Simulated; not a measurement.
# H2, PBE: a self-consistent calculation at fixed positions

Program: an electronic-structure code (development build), plane waves with its own PAW datasets. The system is an isolated atom, molecule or cluster in a periodic box.

## Input

Lengths are in Å, energies in eV and positions fractional. Keys for the starting density, mixing and convergence are left out.

```yaml
crystal:
  lattice:
    - [10.000869, 0.0, 0.0]
    - [0.0, 9.012752, 0.0]
    - [0.0, 0.0, 10.333575]
  atoms:
    - { symbol: H, position: [0.723417, 0.202667, 0.762094] }
    - { symbol: H, position: [0.785247, 0.145146, 0.751016] }
kpoints:
  mp_grid: { grid: [1, 1, 1], shift: [0.0, 0.0, 0.0] }
magnetization:
  spin_polarized: false
scf:
  occupations: { method: cold, width: 0.0966 }
  lower_state_search: "off"
hamiltonian:
  pseudopotentials: { kind: paw }
  xc: pbe
basis:
  ecutwfc: 420
```

## Result

- Free energy: -31.6810 eV per cell, -15.8405 eV per atom (its zero depends on the PAW datasets)
- Energy extrapolated to zero smearing: -31.6810 eV per cell
- Valence electrons: 2
- k-points at the start of the run: 1
- Spin: not polarised

Electrons near each atom are the smooth valence density's integral over a sphere (radii in Å: H 0.66). The spheres may overlap, only waves up to 11 Å⁻¹ are summed, and the values aren't ionic charges.

| Atom | Electrons |
|---|---|
| H 1 | 0.72 |
| H 2 | 0.72 |

Long-wave Fourier components of the smooth valence density, as its integral over the cell times exp(-iG·r), in electrons:

| h k l | d, Å | Re | Im |
|---|---|---|---|
| 0 0 1 | 10.334 | 0.08 | 1.91 |
| 1 0 0 | 10.001 | 0.05 | 1.89 |
| 0 1 0 | 9.013 | 0.86 | -1.66 |
| 1 0 1 | 7.186 | -1.82 | 0.12 |
| 1 0 -1 | 7.186 | 1.81 | 0.03 |
| 0 1 1 | 6.792 | 1.62 | 0.76 |
| 0 1 -1 | 6.792 | -1.57 | -0.90 |
| 1 1 0 | 6.695 | 1.63 | 0.79 |
| 1 -1 0 | 6.695 | -1.52 | 0.84 |
| 1 1 1 | 5.619 | -0.69 | 1.60 |
| 1 1 -1 | 5.619 | 0.82 | -1.53 |
| 1 -1 1 | 5.619 | -0.87 | -1.44 |
| 1 -1 -1 | 5.619 | 0.74 | 1.48 |
| 0 0 2 | 5.167 | -1.69 | 0.14 |

This state isn't known to be the ground state.
